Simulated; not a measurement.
# NaSn2As2, r2SCAN: a self-consistent calculation at fixed positions

Program: an electronic-structure code (development build), plane waves with its own PAW datasets. The cell is strained, with displaced atoms. It was generated, and needn't be a real material.

## Input

Lengths are in Å, energies in eV and positions fractional. Keys for the starting density, mixing and convergence are left out.

```yaml
crystal:
  lattice:
    - [3.949724, 0.014975, 0.01751]
    - [-1.961893, 3.451778, -0.000475]
    - [-1.930354, 1.167539, 9.038729]
  atoms:
    - { symbol: Na, position: [0.998292, 0.999124, 0.000521] }
    - { symbol: Sn, position: [0.210963, 0.799733, 0.631672] }
    - { symbol: Sn, position: [0.786432, 0.197946, 0.368289] }
    - { symbol: As, position: [0.415857, 0.598672, 0.220033] }
    - { symbol: As, position: [0.587012, 0.404374, 0.774947] }
kpoints:
  mp_grid: { grid: [5, 5, 2], shift: [0.0, 0.0, 0.5] }
magnetization:
  spin_polarized: false
scf:
  occupations: { method: fermi_dirac }
  lower_state_search: "off"
hamiltonian:
  pseudopotentials: { kind: paw }
  xc: r2scan
basis:
  ecutwfc: 500
```

## Result

- Free energy: -23296.4931 eV per cell, -4659.2986 eV per atom (its zero depends on the PAW datasets)
- Energy extrapolated to zero smearing: -23296.4760 eV per cell
- Valence electrons: 67
- k-points at the start of the run: 25
- Spin: not polarised

Electrons near each atom are the smooth valence density's integral over a sphere (radii in Å: Na 1.40, Sn 1.40, As 1.40). The spheres may overlap, only waves up to 11 Å⁻¹ are summed, and the values aren't ionic charges.

| Atom | Electrons |
|---|---|
| Na 1 | 8.25 |
| Sn 2 | 12.27 |
| Sn 3 | 12.25 |
| As 4 | 14.16 |
| As 5 | 14.18 |

Long-wave Fourier components of the smooth valence density, as the integral over the cell of the density times exp(-iG·r), in electrons:

| h k l | d, Å | Re | Im |
|---|---|---|---|
| 0 0 1 | 9.044 | -4.14 | 0.04 |
| 0 0 2 | 4.522 | -17.4 | -0.79 |
| 0 1 0 | 3.429 | -5.37 | 0.25 |
| 1 0 0 | 3.418 | -7.65 | 0.28 |
| 1 -1 -1 | 3.390 | -7.81 | 0.34 |
| 0 1 1 | 3.356 | -0.11 | -0.05 |
| 1 0 -1 | 3.328 | -0.87 | -0.21 |
| 1 -1 0 | 3.319 | 0.75 | 0.03 |
| 1 0 1 | 3.081 | 2.51 | 0.03 |
| 0 1 -1 | 3.076 | 0.24 | 0.49 |
| 1 -1 -2 | 3.047 | 2.33 | 0.53 |
| 0 0 3 | 3.015 | 9.49 | -0.53 |
| 0 1 2 | 2.923 | 40.4 | 0.52 |
| 1 -1 1 | 2.900 | 40.9 | 0.34 |

This state isn't known to be the ground state.
